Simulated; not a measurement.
# I2Cs4O6, r2SCAN: a self-consistent calculation at fixed positions

Program: an electronic-structure code (development build), plane waves with its own PAW datasets. The cell is a known structure type with other elements put in, at an estimated volume. It was generated, and needn't be a real material.

## Input

Lengths are in Å, energies in eV and positions fractional. Keys for the starting density, mixing and convergence are left out.

```yaml
crystal:
  lattice:
    - [0.0, 6.700868, 0.0]
    - [5.811555, -3.350434, 0.0]
    - [0.0, 0.0, -7.745294]
  atoms:
    - { symbol: I, position: [0.34, 0.68, 0.648] }
    - { symbol: I, position: [0.66, 0.32, 0.352] }
    - { symbol: Cs, position: [0.666, 0.332, 0.875] }
    - { symbol: Cs, position: [0.334, 0.668, 0.125] }
    - { symbol: O, position: [0.766, 0.532, 0.546] }
    - { symbol: O, position: [0.234, 0.468, 0.454] }
    - { symbol: Cs, position: [0.0, 0.0, 0.5] }
    - { symbol: Cs, position: [0.0, 0.0, 0.0] }
    - { symbol: O, position: [0.19, 0.81, 0.781] }
    - { symbol: O, position: [0.38, 0.19, 0.219] }
    - { symbol: O, position: [0.81, 0.19, 0.219] }
    - { symbol: O, position: [0.62, 0.81, 0.781] }
kpoints:
  mp_grid: { grid: [3, 3, 3], shift: [0.0, 0.5, 0.5] }
magnetization:
  spin_polarized: false
scf:
  occupations: { method: gaussian, width: 0.2835 }
  lower_state_search: "off"
hamiltonian:
  pseudopotentials: { kind: paw }
  xc: r2scan
basis:
  ecutwfc: 500
```

## Result

- Free energy: -41204.8547 eV per cell, -3433.7379 eV per atom (its zero depends on the PAW datasets)
- Energy extrapolated to zero smearing: -41204.6770 eV per cell
- Valence electrons: 106
- k-points at the start of the run: 10
- Spin: not polarised

Electrons near each atom are the smooth valence density's integral over a sphere (radii in Å: I 1.40, Cs 1.40, O 0.95). The spheres may overlap, only waves up to 11 Å⁻¹ are summed, and the values aren't ionic charges.

| Atom | Electrons |
|---|---|
| I 1 | 15.54 |
| I 2 | 15.54 |
| Cs 3 | 6.70 |
| Cs 4 | 6.70 |
| O 5 | 5.63 |
| O 6 | 5.63 |
| Cs 7 | 6.73 |
| Cs 8 | 6.73 |
| O 9 | 5.66 |
| O 10 | 5.66 |
| O 11 | 5.66 |
| O 12 | 5.66 |

Long-wave Fourier components of the smooth valence density, as its integral over the cell times exp(-iG·r), in electrons:

| h k l | d, Å | Re | Im |
|---|---|---|---|
| 0 0 1 | 7.745 | -14.7 | 0.00 |
| 0 1 0 | 5.812 | -8.26 | 0.00 |
| 1 0 0 | 5.805 | -11.8 | 0.00 |
| 1 -1 0 | 5.805 | -11.8 | 0.00 |
| 0 1 1 | 4.649 | -18.4 | 0.00 |
| 0 1 -1 | 4.649 | 47.8 | 0.00 |
| 1 0 1 | 4.645 | 13.0 | 0.00 |
| 1 0 -1 | 4.645 | -7.88 | 0.00 |
| 1 -1 1 | 4.645 | -7.88 | 0.00 |
| 1 -1 -1 | 4.645 | 13.0 | 0.00 |
| 0 0 2 | 3.873 | -8.19 | 0.00 |
| 1 1 0 | 3.354 | 34.1 | 0.00 |
| 1 -2 0 | 3.354 | 34.1 | 0.00 |
| 2 -1 0 | 3.350 | 28.6 | 0.00 |

This state isn't known to be the ground state.
